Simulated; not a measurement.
# LiTiP, HSE06: a self-consistent calculation at fixed positions

Program: an electronic-structure code (development build), plane waves with its own PAW datasets. The cell is a known structure type with other elements put in, then strained and with its atoms displaced. It was generated, and needn't be a real material.

## Input

Lengths are in Å, energies in eV and positions fractional. Keys for the starting density, mixing and convergence are left out.

```yaml
crystal:
  lattice:
    - [0.054657, 2.88474, 2.873088]
    - [2.938723, 0.016103, 2.911641]
    - [2.942744, 2.927316, 0.012081]
  atoms:
    - { symbol: Li, position: [0.730145, 0.756721, 0.752567] }
    - { symbol: Ti, position: [0.275329, 0.246588, 0.230506], spin: 1.0 }
    - { symbol: P, position: [0.998955, 0.993343, 0.998118] }
kpoints:
  mp_grid: { grid: [6, 5, 5], shift: [0, 0, 0] }
magnetization:
  spin_polarized: true
scf:
  occupations: { method: fermi_dirac }
hamiltonian:
  pseudopotentials: { kind: paw }
  xc: hse06
basis:
  ecutwfc: 420
```

## Result

- Free energy: -3461.9388 eV per cell, -1153.9796 eV per atom (its zero depends on the PAW datasets)
- Energy extrapolated to zero smearing: -3461.9186 eV per cell
- Valence electrons: 20
- k-points at the start of the run: 76
- Spin: collinear
- Total spin moment of the cell: about 1.7 μB

Electrons near each atom are the smooth valence density's integral over a sphere (radii in Å: Li 1.40, Ti 1.40, P 1.39). The spheres may overlap, only waves up to 11 Å⁻¹ are summed, and the values aren't ionic charges. The spin moments are the program's own, from other spheres that don't overlap.

| Atom | Electrons | Spin moment, μB |
|---|---|---|
| Li 1 | 3.10 | 0.02 |
| Ti 2 | 10.90 | 1.16 |
| P 3 | 4.84 | -0.03 |

Long-wave Fourier components of the smooth valence density, as its integral over the cell times exp(-iG·r), in electrons:

| h k l | d, Å | Re | Im |
|---|---|---|---|
| 1 1 1 | 3.379 | 2.59 | 6.07 |
| 0 0 1 | 3.361 | 3.32 | -5.82 |
| 0 1 0 | 3.355 | 2.55 | -5.78 |
| 1 0 0 | 3.296 | 0.72 | -5.70 |
| 0 1 1 | 2.913 | -7.17 | -0.83 |
| 1 0 1 | 2.897 | -7.22 | 0.10 |
| 1 1 0 | 2.886 | -7.09 | 0.92 |
| 1 1 2 | 2.075 | 7.08 | 0.66 |
| 1 2 1 | 2.068 | 6.95 | 0.11 |
| 0 1 -1 | 2.054 | 6.87 | -0.53 |
| 2 1 1 | 2.035 | 6.63 | -0.53 |
| 1 -1 0 | 2.034 | 6.69 | -0.65 |
| 1 0 -1 | 2.032 | 6.53 | -1.14 |
| 1 2 2 | 1.771 | 0.47 | -2.74 |

This state isn't known to be the ground state.
